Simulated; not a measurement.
# Cu2F4, LDA +U: a self-consistent calculation at fixed positions

Program: an electronic-structure code (development build), plane waves with its own PAW datasets. The cell is a known structure type with other elements put in, at an estimated volume. It was generated, and needn't be a real material.

## Input

Lengths are in Å, energies in eV and positions fractional. Keys for the starting density, mixing and convergence are left out.

```yaml
crystal:
  lattice:
    - [4.87520189, 0.0, 0.0]
    - [0.0, 4.87520189, 0.0]
    - [0.0, 0.0, 3.20472214]
  atoms:
    - { symbol: Cu, position: [0.0, 0.0, 0.0], spin: 1.0 }
    - { symbol: Cu, position: [0.5, 0.5, 0.5], spin: 1.0 }
    - { symbol: F, position: [0.304, 0.304, 0.0] }
    - { symbol: F, position: [0.696, 0.696, 0.0] }
    - { symbol: F, position: [0.804, 0.196, 0.5] }
    - { symbol: F, position: [0.196, 0.804, 0.5] }
kpoints:
  mp_grid: { grid: [4, 4, 6], shift: [0.0, 0.0, 0.0] }
magnetization:
  spin_polarized: true
scf:
  occupations: { method: fermi_dirac }
hamiltonian:
  pseudopotentials: { kind: paw }
  xc: lda
  hubbard:
    projectors: all-electron-ortho-atomic
    sites: [{ species: Cu, l: d, u_eff: 2.75 }]
basis:
  ecutwfc: 420
```

## Result

- Free energy: -16282.0577 eV per cell, -2713.6763 eV per atom (its zero depends on the PAW datasets)
- Energy extrapolated to zero smearing: -16282.0232 eV per cell
- Valence electrons: 66
- k-points at the start of the run: 24
- Spin: collinear
- Total spin moment of the cell: about 2.0 μB

Electrons near each atom are the smooth valence density's integral over a sphere (radii in Å: Cu 1.40, F 0.96). The spheres may overlap, only waves up to 11 Å⁻¹ are summed, and the values aren't ionic charges. The spin moments are the program's own, from other spheres that don't overlap.

| Atom | Electrons | Spin moment, μB |
|---|---|---|
| Cu 1 | 18.33 | 0.69 |
| Cu 2 | 18.33 | 0.69 |
| F 3 | 6.64 | 0.15 |
| F 4 | 6.64 | 0.15 |
| F 5 | 6.64 | 0.15 |
| F 6 | 6.64 | 0.15 |

Long-wave Fourier components of the smooth valence density, as its integral over the cell times exp(-iG·r), in electrons:

| h k l | d, Å | Re | Im |
|---|---|---|---|
| 1 1 0 | 3.447 | 32.8 | 0.00 |
| 1 -1 0 | 3.447 | 32.8 | 0.00 |
| 0 1 1 | 2.678 | 20.6 | 0.00 |
| 0 1 -1 | 2.678 | 20.6 | 0.00 |
| 1 0 1 | 2.678 | 20.6 | 0.00 |
| 1 0 -1 | 2.678 | 20.6 | 0.00 |
| 0 2 0 | 2.438 | 11.3 | 0.00 |
| 2 0 0 | 2.438 | 11.3 | 0.00 |
| 1 1 1 | 2.347 | -16.4 | 0.00 |
| 1 1 -1 | 2.347 | -16.4 | 0.00 |
| 1 -1 1 | 2.347 | 16.4 | 0.00 |
| 1 -1 -1 | 2.347 | 16.4 | 0.00 |
| 1 2 0 | 2.180 | 10.1 | 0.00 |
| 1 -2 0 | 2.180 | -10.1 | 0.00 |

This state isn't known to be the ground state.
